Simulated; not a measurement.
# S4C4Pb2N4, PBE: a self-consistent calculation at fixed positions

Program: an electronic-structure code (development build), plane waves with its own PAW datasets. The cell is a slab in vacuum. It was generated, and needn't be a real material.

## Input

Lengths are in Å, energies in eV and positions fractional. Keys for the starting density, mixing and convergence are left out.

```yaml
crystal:
  lattice:
    - [8.08775, 0.0, 0.0]
    - [0.183751, 5.737238, 0.0]
    - [0.0, 0.0, 21.67754232]
  atoms:
    - { symbol: S, position: [0.842865, 0.514646, 0.56661195] }
    - { symbol: S, position: [0.676035, 0.711281, 0.4218985] }
    - { symbol: S, position: [0.173627, 0.795444, 0.39211087] }
    - { symbol: S, position: [0.347396, 0.577484, 0.53771674] }
    - { symbol: C, position: [0.907185, 0.760309, 0.54056057] }
    - { symbol: C, position: [0.625756, 0.09155, 0.59767157] }
    - { symbol: C, position: [0.110867, 0.56224, 0.42205438] }
    - { symbol: C, position: [0.424727, 0.596566, 0.60788913] }
    - { symbol: Pb, position: [0.748861, 0.221444, 0.44985132] }
    - { symbol: Pb, position: [0.262201, 0.094323, 0.50510491] }
    - { symbol: "N", position: [0.956668, 0.927182, 0.51867438] }
    - { symbol: "N", position: [0.569026, 0.099024, 0.54885349] }
    - { symbol: "N", position: [0.059368, 0.372141, 0.43723733] }
    - { symbol: "N", position: [0.448558, 0.220504, 0.41022274] }
kpoints:
  mp_grid: { grid: [3, 3, 1], shift: [0.0, 0.0, 0.0] }
magnetization:
  spin_polarized: false
scf:
  occupations: { method: gaussian, width: 0.037 }
  lower_state_search: "off"
hamiltonian:
  pseudopotentials: { kind: paw }
  xc: pbe
efield:
  axis: 3
  dipole_correction: true
basis:
  ecutwfc: 420
```

## Result

- Free energy: -29945.8901 eV per cell, -2138.9921 eV per atom (its zero depends on the PAW datasets)
- Energy extrapolated to zero smearing: -29945.8808 eV per cell
- Valence electrons: 88
- k-points at the start of the run: 5
- Spin: not polarised

Electrons near each atom are the smooth valence density's integral over a sphere (radii in Å: S 1.32, C 1.06, Pb 1.40, N 1.02). The spheres may overlap, only waves up to 11 Å⁻¹ are summed, and the values aren't ionic charges.

| Atom | Electrons |
|---|---|
| S 1 | 5.56 |
| S 2 | 4.89 |
| S 3 | 5.66 |
| S 4 | 5.54 |
| C 5 | 4.95 |
| C 6 | 4.49 |
| C 7 | 4.73 |
| C 8 | 3.42 |
| Pb 9 | 11.73 |
| Pb 10 | 11.76 |
| N 11 | 5.35 |
| N 12 | 5.37 |
| N 13 | 5.18 |
| N 14 | 4.19 |

Long-wave Fourier components of the smooth valence density, as its integral over the cell times exp(-iG·r), in electrons:

| h k l | d, Å | Re | Im |
|---|---|---|---|
| 0 0 1 | 21.677 | -79.8 | -5.07 |
| 0 0 2 | 10.839 | 58.3 | 8.21 |
| 1 0 0 | 8.084 | -1.07 | 1.07 |
| 1 0 1 | 7.574 | -1.58 | -5.05 |
| 1 0 -1 | 7.574 | 1.79 | 3.07 |
| 0 0 3 | 7.226 | -31.5 | -8.33 |
| 1 0 2 | 6.480 | 4.13 | 6.81 |
| 1 0 -2 | 6.480 | 0.42 | -5.84 |
| 0 1 0 | 5.737 | 5.37 | -9.15 |
| 0 1 1 | 5.546 | -8.24 | 9.88 |
| 0 1 -1 | 5.546 | -3.71 | 9.16 |
| 0 0 4 | 5.419 | 8.10 | 5.62 |
| 1 0 3 | 5.387 | -4.72 | -5.05 |
| 1 0 -3 | 5.387 | -4.82 | 7.06 |

This state isn't known to be the ground state.
